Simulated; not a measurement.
# Mn2Si2Nd, r2SCAN +U: a self-consistent calculation at fixed positions

Program: an electronic-structure code (development build), plane waves with its own PAW datasets. The cell is a known structure type with other elements put in, then strained and with its atoms displaced. It was generated, and needn't be a real material.

## Input

Lengths are in Å, energies in eV and positions fractional. Keys for the starting density, mixing and convergence are left out.

```yaml
crystal:
  lattice:
    - [0.009455, 4.013572, 0.002068]
    - [3.968536, 0.009455, -0.014067]
    - [2.006219, 2.008982, -4.613885]
  atoms:
    - { symbol: Mn, position: [0.748904, 0.21538, 0.523645] }
    - { symbol: Mn, position: [0.27604, 0.762763, 0.493906] }
    - { symbol: Si, position: [0.404975, 0.392214, 0.254421] }
    - { symbol: Si, position: [0.627426, 0.630064, 0.75171] }
    - { symbol: Nd, position: [0.966034, 0.982157, 0.008082] }
kpoints:
  mp_grid: { grid: [5, 5, 4], shift: [0.0, 0.5, 0.5] }
magnetization:
  spin_polarized: false
scf:
  occupations: { method: fermi_dirac }
hamiltonian:
  pseudopotentials: { kind: paw }
  xc: r2scan
  hubbard:
    projectors: all-electron-ortho-atomic
    sites:
      - { species: Mn, l: d, u_eff: 6.78 }
      - { species: Nd, l: f, u_eff: 2.15 }
basis:
  ecutwfc: 500
```

## Result

- Free energy: -16416.2037 eV per cell, -3283.2407 eV per atom (its zero depends on the PAW datasets)
- Energy extrapolated to zero smearing: -16416.1389 eV per cell
- Valence electrons: 52
- k-points at the start of the run: 50
- Spin: not polarised

Electrons near each atom are the smooth valence density's integral over a sphere (radii in Å: Mn 1.40, Si 1.40, Nd 1.40). The spheres may overlap, only waves up to 11 Å⁻¹ are summed, and the values aren't ionic charges.

| Atom | Electrons |
|---|---|
| Mn 1 | 15.10 |
| Mn 2 | 15.10 |
| Si 3 | 4.11 |
| Si 4 | 4.20 |
| Nd 5 | 11.73 |

Eigenvalues of the Hubbard occupation matrices (for one spin):

- Mn 1 3d: 0.09 0.12 0.88 0.91 0.91
- Mn 2 3d: 0.09 0.12 0.88 0.90 0.91
- Nd 5 4f: 0.01 0.02 0.03 0.03 0.03 0.57 0.96

Long-wave Fourier components of the smooth valence density, as its integral over the cell times exp(-iG·r), in electrons:

| h k l | d, Å | Re | Im |
|---|---|---|---|
| 0 0 1 | 4.608 | -15.4 | 0.90 |
| 1 0 0 | 3.681 | 3.29 | 2.20 |
| 1 0 1 | 3.678 | 5.72 | 1.65 |
| 0 1 1 | 3.655 | 4.50 | 0.71 |
| 0 1 0 | 3.635 | 8.97 | 1.36 |
| 1 1 1 | 2.829 | -12.3 | 2.54 |
| 1 -1 0 | 2.815 | -12.0 | 3.49 |
| 1 0 -1 | 2.441 | 8.42 | 1.10 |
| 1 0 2 | 2.438 | 7.30 | 0.08 |
| 0 1 2 | 2.438 | 4.78 | -0.04 |
| 0 1 -1 | 2.421 | 0.97 | 0.16 |
| 1 1 2 | 2.415 | 22.1 | -1.07 |
| 1 -1 -1 | 2.409 | 22.4 | -0.95 |
| 1 1 0 | 2.406 | 21.8 | 1.26 |

This state isn't known to be the ground state.
